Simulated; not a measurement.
# SeCo, PBE +U with spin-orbit coupling: a self-consistent calculation at fixed positions

Program: an electronic-structure code (development build), plane waves with its own PAW datasets. The cell is a known structure type with other elements put in, then strained and with its atoms displaced. It was generated, and needn't be a real material.

## Input

Lengths are in Å, energies in eV and positions fractional. Keys for the starting density, mixing and convergence are left out.

```yaml
crystal:
  lattice:
    - [0.037396, 2.516351, 2.465612]
    - [2.527641, -0.036143, 2.53915]
    - [2.495987, 2.558236, -0.00449]
  atoms:
    - { symbol: Se, position: [0.525301, 0.50044, 0.478917] }
    - { symbol: Co, position: [0.985634, 0.00818, 0.99297], spin: 3, spin_axis: [0.69834, 0.71576, -0.00126] }
kpoints:
  mp_grid: { grid: [6, 6, 6], shift: [0.0, 0.0, 0.5] }
magnetization:
  noncollinear: true
  spin_orbit: true
scf:
  occupations: { method: fermi_dirac }
hamiltonian:
  pseudopotentials: { kind: paw_fr }
  xc: pbe
  hubbard:
    projectors: all-electron-ortho-atomic
    sites: [{ species: Co, l: d, u_eff: 6.45 }]
basis:
  ecutwfc: 420
```

## Result

- Free energy: -10593.2019 eV per cell, -5296.6010 eV per atom (its zero depends on the PAW datasets)
- Energy extrapolated to zero smearing: -10593.1886 eV per cell
- Valence electrons: 33
- k-points at the start of the run: 216
- Spin: spinor wavefunctions
- Total spin moment of the cell: about (0.8, 0.8, 0.0) μB

Electrons near each atom are the smooth valence density's integral over a sphere (radii in Å: Se 1.40, Co 1.39). The spheres may overlap, only waves up to 11 Å⁻¹ are summed, and the values aren't ionic charges. The spin moments are the program's own, under a smooth weight round each atom that overlaps its neighbours', so an atom can show some of a neighbour's spin and they needn't add up to the total.

| Atom | Electrons | Spin moment (x, y, z), μB |
|---|---|---|
| Se 1 | 15.16 | -0.22, -0.22, 0.01 |
| Co 2 | 16.58 | 1.03, 1.02, -0.04 |

Eigenvalues of the Hubbard occupation matrices (spin and orbital together):

- Co 2 3d: 0.08 0.09 0.90 0.91 0.98 0.98 0.98 0.98 0.98 0.98

Long-wave Fourier components of the smooth valence density, as the integral over the cell of the density times exp(-iG·r), in electrons:

| h k l | d, Å | Re | Im |
|---|---|---|---|
| 0 1 0 | 2.961 | 1.75 | -0.62 |
| 0 0 1 | 2.911 | 1.87 | -0.87 |
| 1 1 1 | 2.906 | 1.74 | 1.35 |
| 1 0 0 | 2.848 | 1.87 | 2.80 |
| 1 0 1 | 2.554 | 21.1 | 1.30 |
| 1 1 0 | 2.503 | 20.7 | -1.07 |
| 0 1 1 | 2.492 | 20.7 | 1.13 |
| 0 1 -1 | 1.816 | 15.8 | -1.79 |
| 1 2 1 | 1.791 | 15.7 | 0.06 |
| 1 1 2 | 1.786 | 15.5 | 1.82 |
| 1 -1 0 | 1.781 | 15.4 | 0.16 |
| 2 1 1 | 1.761 | 15.2 | 0.21 |
| 1 0 -1 | 1.742 | 14.9 | -1.54 |
| 1 -1 1 | 1.550 | 1.47 | 1.50 |

This state isn't known to be the ground state.
